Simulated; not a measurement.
# KCeS2, LDA with spin-orbit coupling: a self-consistent calculation at fixed positions

Program: an electronic-structure code (development build), plane waves with its own PAW datasets. The cell is a known structure type with other elements put in, at an estimated volume. It was generated, and needn't be a real material.

## Input

Lengths are in Å, energies in eV and positions fractional. Keys for the starting density, mixing and convergence are left out.

```yaml
crystal:
  lattice:
    - [4.12087144, 0.0, 0.0]
    - [-2.06043572, 3.56877949, 0.0]
    - [0.0, -2.37918328, 7.56247244]
  atoms:
    - { symbol: K, position: [0.0, 0.0, 0.0] }
    - { symbol: Ce, position: [0.5, 0.0, 0.5], spin: 1, spin_axis: [0.0, -0.3001, 0.95391] }
    - { symbol: S, position: [0.23346, 0.46692, 0.70038] }
    - { symbol: S, position: [0.76654, 0.53308, 0.29962] }
kpoints:
  mp_grid: { grid: [5, 5, 3], shift: [0.0, 0.0, 0.0] }
magnetization:
  noncollinear: true
  spin_orbit: true
scf:
  occupations: { method: fermi_dirac }
hamiltonian:
  pseudopotentials: { kind: paw_fr }
  xc: lda
basis:
  ecutwfc: 420
```

## Result

- Free energy: -9645.8089 eV per cell, -2411.4522 eV per atom (its zero depends on the PAW datasets)
- Energy extrapolated to zero smearing: -9645.6960 eV per cell
- Valence electrons: 33
- k-points at the start of the run: 24
- Spin: spinor wavefunctions
- Total spin moment of the cell: about (0.0, -0.8, 0.4) μB

Electrons near each atom are the smooth valence density's integral over a sphere (radii in Å: K 1.40, Ce 1.40, S 1.32). The spheres may overlap, only waves up to 11 Å⁻¹ are summed, and the values aren't ionic charges. The spin moments are the program's own, under a smooth weight round each atom that overlaps its neighbours', so an atom can show some of a neighbour's spin and they needn't add up to the total.

| Atom | Electrons | Spin moment (x, y, z), μB |
|---|---|---|
| K 1 | 7.83 | 0.00, 0.00, 0.00 |
| Ce 2 | 9.34 | 0.00, -0.63, 0.35 |
| S 3 | 5.34 | 0.00, 0.01, 0.00 |
| S 4 | 5.34 | 0.00, 0.01, 0.00 |

Long-wave Fourier components of the smooth valence density, as its integral over the cell times exp(-iG·r), in electrons:

| h k l | d, Å | Re | Im |
|---|---|---|---|
| 0 0 1 | 7.562 | -5.42 | 0.00 |
| 0 0 2 | 3.781 | 6.30 | 0.00 |
| 1 0 0 | 3.525 | 0.68 | 0.00 |
| 1 -1 0 | 3.525 | 0.68 | 0.00 |
| 0 1 -1 | 3.525 | 0.68 | 0.00 |
| 0 1 0 | 3.404 | 4.79 | 0.00 |
| 1 0 -1 | 3.404 | 4.80 | 0.00 |
| 1 -1 1 | 3.404 | 4.80 | 0.00 |
| 1 0 1 | 3.021 | 14.7 | 0.00 |
| 1 -1 -1 | 3.021 | 14.7 | 0.00 |
| 0 1 -2 | 3.021 | 14.7 | 0.00 |
| 0 1 1 | 2.805 | 2.97 | 0.00 |
| 1 0 -2 | 2.805 | 2.97 | 0.00 |
| 1 -1 2 | 2.805 | 2.97 | 0.00 |

This state isn't known to be the ground state. An open f shell has many self-consistent states, and a run often ends in a higher one.
